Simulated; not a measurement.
# Si2CeAg2, PBE: a self-consistent calculation at fixed positions

Program: an electronic-structure code (development build), plane waves with its own PAW datasets. The cell matches entry 1509775 of the Crystallography Open Database, at 0.976 times its volume per atom.

## Input

Lengths are in Å, energies in eV and positions fractional. Keys for the starting density, mixing and convergence are left out.

```yaml
crystal:
  lattice:
    - [0.0, 4.212468, 0.0]
    - [4.212468, 0.0, 0.0]
    - [2.106234, 2.106234, -5.276744]
  atoms:
    - { symbol: Si, position: [0.378, 0.378, 0.244] }
    - { symbol: Si, position: [0.622, 0.622, 0.756] }
    - { symbol: Ce, position: [0.0, 0.0, 0.0] }
    - { symbol: Ag, position: [0.75, 0.25, 0.5] }
    - { symbol: Ag, position: [0.25, 0.75, 0.5] }
kpoints:
  mp_grid: { grid: [5, 5, 4], shift: [0.0, 0.0, 0.0] }
magnetization:
  spin_polarized: false
scf:
  occupations: { method: cold, width: 0.0821 }
  lower_state_search: "off"
hamiltonian:
  pseudopotentials: { kind: paw }
  xc: pbe
basis:
  ecutwfc: 420
```

## Result

- Free energy: -23029.9671 eV per cell, -4605.9934 eV per atom (its zero depends on the PAW datasets)
- Energy extrapolated to zero smearing: -23029.9623 eV per cell
- Valence electrons: 58
- k-points at the start of the run: 33
- Spin: not polarised

Electrons near each atom are the smooth valence density's integral over a sphere (radii in Å: Si 1.40, Ce 1.40, Ag 1.40). The spheres may overlap, only waves up to 11 Å⁻¹ are summed, and the values aren't ionic charges.

| Atom | Electrons |
|---|---|
| Si 1 | 3.51 |
| Si 2 | 3.51 |
| Ce 3 | 9.29 |
| Ag 4 | 18.39 |
| Ag 5 | 18.39 |

Long-wave Fourier components of the smooth valence density, as its integral over the cell times exp(-iG·r), in electrons:

| h k l | d, Å | Re | Im |
|---|---|---|---|
| 0 0 1 | 5.277 | -24.1 | 0.00 |
| 0 1 0 | 3.912 | 3.79 | 0.00 |
| 0 1 1 | 3.912 | 3.79 | 0.00 |
| 1 0 0 | 3.912 | 3.79 | 0.00 |
| 1 0 1 | 3.912 | 3.79 | 0.00 |
| 1 1 1 | 2.979 | -18.6 | 0.00 |
| 1 -1 0 | 2.979 | -18.6 | 0.00 |
| 0 1 2 | 2.700 | 4.71 | 0.00 |
| 0 1 -1 | 2.700 | 4.71 | 0.00 |
| 1 0 2 | 2.700 | 4.71 | 0.00 |
| 1 0 -1 | 2.700 | 4.71 | 0.00 |
| 0 0 2 | 2.638 | 24.8 | 0.00 |
| 1 1 0 | 2.594 | 25.8 | 0.00 |
| 1 1 2 | 2.594 | 25.8 | 0.00 |

This state isn't known to be the ground state.
